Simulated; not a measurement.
# Lu2Co4, r2SCAN: a self-consistent calculation at fixed positions

Program: an electronic-structure code (development build), plane waves with its own PAW datasets. The cell is disordered. It was generated, and needn't be a real material.

## Input

Lengths are in Å, energies in eV and positions fractional. Keys for the starting density, mixing and convergence are left out.

```yaml
crystal:
  lattice:
    - [5.417574, 0.555835, -0.369716]
    - [-0.02234, 4.59897, 0.97333]
    - [0.157156, 0.716082, 4.243312]
  atoms:
    - { symbol: Lu, position: [0.130358, 0.885347, 0.858833] }
    - { symbol: Lu, position: [0.651208, 0.58469, 0.974627] }
    - { symbol: Co, position: [0.311446, 0.42999, 0.638703] }
    - { symbol: Co, position: [0.689113, 0.178905, 0.604497] }
    - { symbol: Co, position: [0.29373, 0.216701, 0.230673] }
    - { symbol: Co, position: [0.922006, 0.657586, 0.447147] }
kpoints:
  mp_grid: { grid: [4, 4, 5], shift: [0.5, 0.0, 0.0] }
magnetization:
  spin_polarized: false
scf:
  occupations: { method: fermi_dirac, width: 0.024 }
  lower_state_search: "off"
hamiltonian:
  pseudopotentials: { kind: paw }
  xc: r2scan
basis:
  ecutwfc: 500
```

## Result

- Free energy: -50009.1469 eV per cell, -8334.8578 eV per atom (its zero depends on the PAW datasets)
- Energy extrapolated to zero smearing: -50009.1355 eV per cell
- Valence electrons: 118
- k-points at the start of the run: 40
- Spin: not polarised

Electrons near each atom are the smooth valence density's integral over a sphere (radii in Å: Lu 1.40, Co 1.39). The spheres may overlap, only waves up to 11 Å⁻¹ are summed, and the values aren't ionic charges.

| Atom | Electrons |
|---|---|
| Lu 1 | 23.12 |
| Lu 2 | 23.15 |
| Co 3 | 16.94 |
| Co 4 | 16.68 |
| Co 5 | 16.61 |
| Co 6 | 16.74 |

Long-wave Fourier components of the smooth valence density, as the integral over the cell of the density times exp(-iG·r), in electrons:

| h k l | d, Å | Re | Im |
|---|---|---|---|
| 1 0 0 | 5.435 | 0.09 | -5.71 |
| 0 1 0 | 4.355 | -14.2 | 2.31 |
| 0 0 1 | 4.002 | -0.18 | 19.3 |
| 0 1 1 | 3.705 | -5.23 | 20.8 |
| 1 1 0 | 3.563 | 3.28 | 10.7 |
| 1 0 -1 | 3.297 | -6.16 | -3.96 |
| 1 -1 0 | 3.255 | 24.0 | -34.7 |
| 1 0 1 | 3.153 | -7.58 | -2.23 |
| 1 1 1 | 3.113 | 6.62 | -4.80 |
| 1 -1 -1 | 3.012 | 24.9 | -4.38 |
| 2 0 0 | 2.717 | -27.0 | -15.2 |
| 0 1 -1 | 2.520 | 10.3 | 13.2 |
| 2 1 0 | 2.407 | 13.0 | 8.64 |
| 1 1 -1 | 2.362 | 20.1 | -62.7 |

This state isn't known to be the ground state. Spin polarisation was switched off, and a magnetic state may lie much lower.
